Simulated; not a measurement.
# Yb2O2Cl2, PBE with spin-orbit coupling: a self-consistent calculation at fixed positions

Program: an electronic-structure code (development build), plane waves with its own PAW datasets. The cell is a known structure type with other elements put in, then strained and with its atoms displaced. It was generated, and needn't be a real material.

## Input

Lengths are in Å, energies in eV and positions fractional. Keys for the starting density, mixing and convergence are left out.

```yaml
crystal:
  lattice:
    - [3.724172, -0.028898, -0.00591]
    - [-0.028898, 3.800264, 0.01997]
    - [-0.009976, 0.033707, 6.298845]
  atoms:
    - { symbol: Yb, position: [0.980317, 0.478424, 0.16496], spin: 1, spin_axis: [0.99997, -0.00776, -0.00159] }
    - { symbol: Yb, position: [0.492922, 0.98544, 0.837948], spin: 1, spin_axis: [0.99997, -0.00776, -0.00159] }
    - { symbol: O, position: [0.002471, 0.008051, 0.015635] }
    - { symbol: O, position: [0.477451, 0.485508, 0.967154] }
    - { symbol: Cl, position: [0.009839, 0.503271, 0.634052] }
    - { symbol: Cl, position: [0.487798, 0.988797, 0.37383] }
kpoints:
  mp_grid: { grid: [5, 5, 3], shift: [0.0, 0.0, 0.5] }
magnetization:
  noncollinear: true
  spin_orbit: true
scf:
  occupations: { method: cold, width: 0.0711 }
hamiltonian:
  pseudopotentials: { kind: paw_fr }
  xc: pbe
basis:
  ecutwfc: 420
```

## Result

- Free energy: -30925.4785 eV per cell, -5154.2464 eV per atom (its zero depends on the PAW datasets)
- Energy extrapolated to zero smearing: -30925.4828 eV per cell
- Valence electrons: 74
- k-points at the start of the run: 75
- Spin: spinor wavefunctions
- Total spin moment of the cell: about (0.0, 0.2, -0.4) μB

Electrons near each atom are the smooth valence density's integral over a sphere (radii in Å: Yb 1.40, O 0.95, Cl 1.28). The spheres may overlap, only waves up to 11 Å⁻¹ are summed, and the values aren't ionic charges. The spin moments are the program's own, under a smooth weight round each atom that overlaps its neighbours', so an atom can show some of a neighbour's spin and they needn't add up to the total.

| Atom | Electrons | Spin moment (x, y, z), μB |
|---|---|---|
| Yb 1 | 22.24 | 0.01, 0.09, -0.15 |
| Yb 2 | 22.36 | 0.02, 0.04, -0.18 |
| O 3 | 5.84 | 0.01, 0.01, -0.04 |
| O 4 | 5.84 | 0.01, 0.03, -0.04 |
| Cl 5 | 6.31 | 0.00, 0.00, -0.01 |
| Cl 6 | 6.30 | 0.00, 0.00, -0.01 |

Long-wave Fourier components of the smooth valence density, as its integral over the cell times exp(-iG·r), in electrons:

| h k l | d, Å | Re | Im |
|---|---|---|---|
| 0 0 1 | 6.299 | 25.2 | 0.63 |
| 0 1 0 | 3.800 | 0.09 | -1.11 |
| 1 0 0 | 3.724 | -0.05 | 0.03 |
| 0 1 1 | 3.269 | -2.84 | 20.6 |
| 0 1 -1 | 3.239 | 3.38 | -23.1 |
| 1 0 -1 | 3.210 | -2.61 | 25.0 |
| 1 0 1 | 3.201 | 2.47 | -24.3 |
| 0 0 2 | 3.149 | -7.17 | 1.26 |
| 1 -1 0 | 2.680 | -27.8 | 1.35 |
| 1 1 0 | 2.639 | -26.9 | -5.38 |
| 1 -1 -1 | 2.475 | -3.00 | 0.23 |
| 1 -1 1 | 2.458 | -4.13 | 1.20 |
| 1 1 1 | 2.439 | -5.51 | -1.98 |
| 0 1 2 | 2.437 | -1.93 | 27.3 |

This state isn't known to be the ground state.
